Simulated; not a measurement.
# Rh4C8Ce4, r2SCAN: a self-consistent calculation at fixed positions

Program: an electronic-structure code (development build), plane waves with its own PAW datasets. The cell is strained, with displaced atoms. It was generated, and needn't be a real material.

## Input

Lengths are in Å, energies in eV and positions fractional. Keys for the starting density, mixing and convergence are left out.

```yaml
crystal:
  lattice:
    - [4.077282, -0.073265, -0.103461]
    - [-0.073265, 3.747711, 0.02125]
    - [-0.402297, 0.082628, 14.809193]
  atoms:
    - { symbol: Rh, position: [0.172477, 0.136577, 0.605918] }
    - { symbol: Rh, position: [0.843076, 0.13547, 0.348403] }
    - { symbol: Rh, position: [0.842953, 0.814226, 0.098383] }
    - { symbol: Rh, position: [0.120528, 0.843967, 0.838599] }
    - { symbol: C, position: [0.15457, 0.137899, 0.457897] }
    - { symbol: C, position: [0.822459, 0.166319, 0.210697] }
    - { symbol: C, position: [0.874303, 0.81045, 0.961068] }
    - { symbol: C, position: [0.131509, 0.863732, 0.703476] }
    - { symbol: C, position: [0.117006, 0.623572, 0.635097] }
    - { symbol: C, position: [0.350924, 0.169201, 0.383438] }
    - { symbol: C, position: [0.847685, 0.370547, 0.141008] }
    - { symbol: C, position: [0.637068, 0.831652, 0.881366] }
    - { symbol: Ce, position: [0.355508, 0.348736, 0.997016] }
    - { symbol: Ce, position: [0.65332, 0.360205, 0.747183] }
    - { symbol: Ce, position: [0.67508, 0.646597, 0.505397] }
    - { symbol: Ce, position: [0.35832, 0.625446, 0.254929] }
kpoints:
  mp_grid: { grid: [5, 5, 2], shift: [0.0, 0.0, 0.5] }
magnetization:
  spin_polarized: false
scf:
  occupations: { method: fermi_dirac, width: 0.0192 }
  lower_state_search: standard
hamiltonian:
  pseudopotentials: { kind: paw }
  xc: r2scan
basis:
  ecutwfc: 500
```

## Result

- Free energy: -54035.8782 eV per cell, -3377.2424 eV per atom (its zero depends on the PAW datasets)
- Energy extrapolated to zero smearing: -54035.8649 eV per cell
- Valence electrons: 148
- k-points at the start of the run: 25
- Spin: not polarised

Electrons near each atom are the smooth valence density's integral over a sphere (radii in Å: Rh 1.40, C 1.06, Ce 1.40). The spheres may overlap, only waves up to 11 Å⁻¹ are summed, and the values aren't ionic charges.

| Atom | Electrons |
|---|---|
| Rh 1 | 17.39 |
| Rh 2 | 16.87 |
| Rh 3 | 17.09 |
| Rh 4 | 16.79 |
| C 5 | 4.19 |
| C 6 | 4.44 |
| C 7 | 4.05 |
| C 8 | 4.63 |
| C 9 | 4.51 |
| C 10 | 4.20 |
| C 11 | 4.68 |
| C 12 | 4.01 |
| Ce 13 | 9.31 |
| Ce 14 | 9.37 |
| Ce 15 | 9.34 |
| Ce 16 | 9.35 |

Long-wave Fourier components of the smooth valence density, as its integral over the cell times exp(-iG·r), in electrons:

| h k l | d, Å | Re | Im |
|---|---|---|---|
| 0 0 1 | 14.794 | -1.23 | 1.63 |
| 0 0 2 | 7.397 | -3.60 | -1.27 |
| 0 0 3 | 4.931 | 2.75 | -1.59 |
| 1 0 0 | 4.071 | 22.0 | 2.77 |
| 1 0 -1 | 3.978 | -22.1 | 4.63 |
| 1 0 1 | 3.873 | 23.2 | 10.5 |
| 0 1 0 | 3.746 | 17.4 | 2.64 |
| 0 0 4 | 3.698 | -18.9 | -19.4 |
| 1 0 -2 | 3.648 | -1.05 | 5.14 |
| 0 1 1 | 3.640 | -10.7 | 23.8 |
| 0 1 -1 | 3.623 | 2.83 | 20.3 |
| 1 0 2 | 3.490 | -3.38 | -4.10 |
| 0 1 2 | 3.355 | 0.44 | 8.45 |
| 0 1 -2 | 3.329 | -1.84 | -6.07 |

This state isn't known to be the ground state.
